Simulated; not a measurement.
# Cu12Sn4, PBE: a self-consistent calculation at fixed positions

Program: an electronic-structure code (development build), plane waves with its own PAW datasets. The cell is a slab in vacuum. It was generated, and needn't be a real material.

## Input

Lengths are in Å, energies in eV and positions fractional. Keys for the starting density, mixing and convergence are left out.

```yaml
crystal:
  lattice:
    - [4.43044, 0.0, 0.0]
    - [0.122502, -4.733009, 0.0]
    - [0.0, 0.0, 26.9073195]
  atoms:
    - { symbol: Cu, position: [0.448055, 0.312739, 0.3195617] }
    - { symbol: Cu, position: [0.416019, 0.2686, 0.53019663] }
    - { symbol: Cu, position: [0.971586, 0.645767, 0.42261041] }
    - { symbol: Cu, position: [0.879958, 0.6457, 0.62155708] }
    - { symbol: Sn, position: [0.972241, 0.692492, 0.31589917] }
    - { symbol: Sn, position: [0.863393, 0.574927, 0.53046709] }
    - { symbol: Sn, position: [0.41365, 0.329197, 0.42236624] }
    - { symbol: Sn, position: [0.334025, 0.245261, 0.62453414] }
    - { symbol: Cu, position: [0.008362, 0.21458, 0.3668349] }
    - { symbol: Cu, position: [0.849382, 0.121705, 0.57698149] }
    - { symbol: Cu, position: [0.919309, 0.151276, 0.47213715] }
    - { symbol: Cu, position: [0.883196, 0.103723, 0.67132384] }
    - { symbol: Cu, position: [0.431088, 0.809752, 0.47049852] }
    - { symbol: Cu, position: [0.332702, 0.758274, 0.68410083] }
    - { symbol: Cu, position: [0.494934, 0.821107, 0.37684234] }
    - { symbol: Cu, position: [0.334924, 0.790802, 0.57283271] }
kpoints:
  mp_grid: { grid: [4, 4, 1], shift: [0.5, 0.5, 0.0] }
magnetization:
  spin_polarized: false
scf:
  occupations: { method: fermi_dirac }
  lower_state_search: "off"
hamiltonian:
  pseudopotentials: { kind: paw }
  xc: pbe
efield:
  axis: 3
  dipole_correction: true
basis:
  ecutwfc: 420
```

## Result

- Free energy: -103593.6624 eV per cell, -6474.6039 eV per atom (its zero depends on the PAW datasets)
- Energy extrapolated to zero smearing: -103593.5569 eV per cell
- Valence electrons: 284
- k-points at the start of the run: 8
- Spin: not polarised

Electrons near each atom are the smooth valence density's integral over a sphere (radii in Å: Cu 1.40, Sn 1.40). The spheres may overlap, only waves up to 11 Å⁻¹ are summed, and the values aren't ionic charges.

| Atom | Electrons |
|---|---|
| Cu 1 | 18.31 |
| Cu 2 | 18.76 |
| Cu 3 | 18.70 |
| Cu 4 | 18.63 |
| Sn 5 | 12.19 |
| Sn 6 | 12.55 |
| Sn 7 | 12.52 |
| Sn 8 | 12.49 |
| Cu 9 | 18.67 |
| Cu 10 | 18.85 |
| Cu 11 | 18.55 |
| Cu 12 | 18.45 |
| Cu 13 | 18.63 |
| Cu 14 | 18.19 |
| Cu 15 | 18.54 |
| Cu 16 | 18.71 |

Long-wave Fourier components of the smooth valence density, as its integral over the cell times exp(-iG·r), in electrons:

| h k l | d, Å | Re | Im |
|---|---|---|---|
| 0 0 1 | 26.907 | -212 | 0.97 |
| 0 0 2 | 13.454 | 60.4 | -2.36 |
| 0 0 3 | 8.969 | 47.2 | 3.30 |
| 0 0 4 | 6.727 | -51.7 | -3.27 |
| 0 0 5 | 5.381 | 1.32 | 3.32 |
| 0 1 0 | 4.733 | 10.3 | 1.13 |
| 0 1 1 | 4.661 | -19.8 | 17.7 |
| 0 1 -1 | 4.661 | 3.43 | -16.2 |
| 0 0 6 | 4.485 | 23.0 | -3.50 |
| 0 1 2 | 4.465 | 10.0 | -18.5 |
| 0 1 -2 | 4.465 | -3.65 | 11.0 |
| 1 0 0 | 4.429 | 6.20 | -8.56 |
| 1 0 1 | 4.370 | -7.10 | 11.8 |
| 1 0 -1 | 4.370 | -0.77 | -4.53 |

This state isn't known to be the ground state.
